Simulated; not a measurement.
# Te8Os4, PBEsol with spin-orbit coupling: a self-consistent calculation at fixed positions

Program: an electronic-structure code (development build), plane waves with its own PAW datasets. The cell matches entry 1539184 of the Crystallography Open Database, at 0.975 times its volume per atom.

## Input

Lengths are in Å, energies in eV and positions fractional. Keys for the starting density, mixing and convergence are left out.

```yaml
crystal:
  lattice:
    - [6.315967, 0.0, 0.0]
    - [0.0, 6.315967, 0.0]
    - [0.0, 0.0, 6.315967]
  atoms:
    - { symbol: Te, position: [0.38, 0.38, 0.38] }
    - { symbol: Te, position: [0.12, 0.62, 0.88] }
    - { symbol: Te, position: [0.88, 0.12, 0.62] }
    - { symbol: Te, position: [0.62, 0.88, 0.12] }
    - { symbol: Te, position: [0.62, 0.62, 0.62] }
    - { symbol: Te, position: [0.88, 0.38, 0.12] }
    - { symbol: Te, position: [0.12, 0.88, 0.38] }
    - { symbol: Te, position: [0.38, 0.12, 0.88] }
    - { symbol: Os, position: [0.0, 0.0, 0.0] }
    - { symbol: Os, position: [0.5, 0.0, 0.5] }
    - { symbol: Os, position: [0.5, 0.5, 0.0] }
    - { symbol: Os, position: [0.0, 0.5, 0.5] }
kpoints:
  mp_grid: { grid: [3, 3, 3], shift: [0.5, 0.5, 0.5] }
magnetization:
  noncollinear: true
  spin_orbit: true
scf:
  occupations: { method: fermi_dirac }
hamiltonian:
  pseudopotentials: { kind: paw_fr }
  xc: pbesol
basis:
  ecutwfc: 420
```

## Result

- Free energy: -100352.6200 eV per cell, -8362.7183 eV per atom (its zero depends on the PAW datasets)
- Energy extrapolated to zero smearing: -100352.6176 eV per cell
- Valence electrons: 192
- k-points at the start of the run: 4
- Spin: spinor wavefunctions, with every site's spin moment under 0.01 μB

Electrons near each atom are the smooth valence density's integral over a sphere (radii in Å: Te 1.40, Os 1.40). The spheres may overlap, only waves up to 11 Å⁻¹ are summed, and the values aren't ionic charges.

| Atom | Electrons |
|---|---|
| Te 1 | 14.36 |
| Te 2 | 14.36 |
| Te 3 | 14.36 |
| Te 4 | 14.36 |
| Te 5 | 14.36 |
| Te 6 | 14.36 |
| Te 7 | 14.36 |
| Te 8 | 14.36 |
| Os 9 | 15.10 |
| Os 10 | 15.10 |
| Os 11 | 15.10 |
| Os 12 | 15.10 |

Long-wave Fourier components of the smooth valence density, as its integral over the cell times exp(-iG·r), in electrons:

| h k l | d, Å | Re | Im |
|---|---|---|---|
| 1 1 1 | 3.647 | 9.79 | 0.00 |
| 1 1 -1 | 3.647 | 9.79 | 0.00 |
| 1 -1 1 | 3.647 | 9.79 | 0.00 |
| 1 -1 -1 | 3.647 | 9.79 | 0.00 |
| 0 0 2 | 3.158 | 43.4 | 0.00 |
| 0 2 0 | 3.158 | 43.4 | 0.00 |
| 2 0 0 | 3.158 | 43.4 | 0.00 |
| 0 2 1 | 2.825 | 48.3 | 0.00 |
| 0 2 -1 | 2.825 | -48.3 | 0.00 |
| 1 0 2 | 2.825 | 48.3 | 0.00 |
| 1 0 -2 | 2.825 | -48.3 | 0.00 |
| 2 1 0 | 2.825 | 48.3 | 0.00 |
| 2 -1 0 | 2.825 | -48.3 | 0.00 |
| 1 1 2 | 2.579 | -32.3 | 0.00 |

This state isn't known to be the ground state.
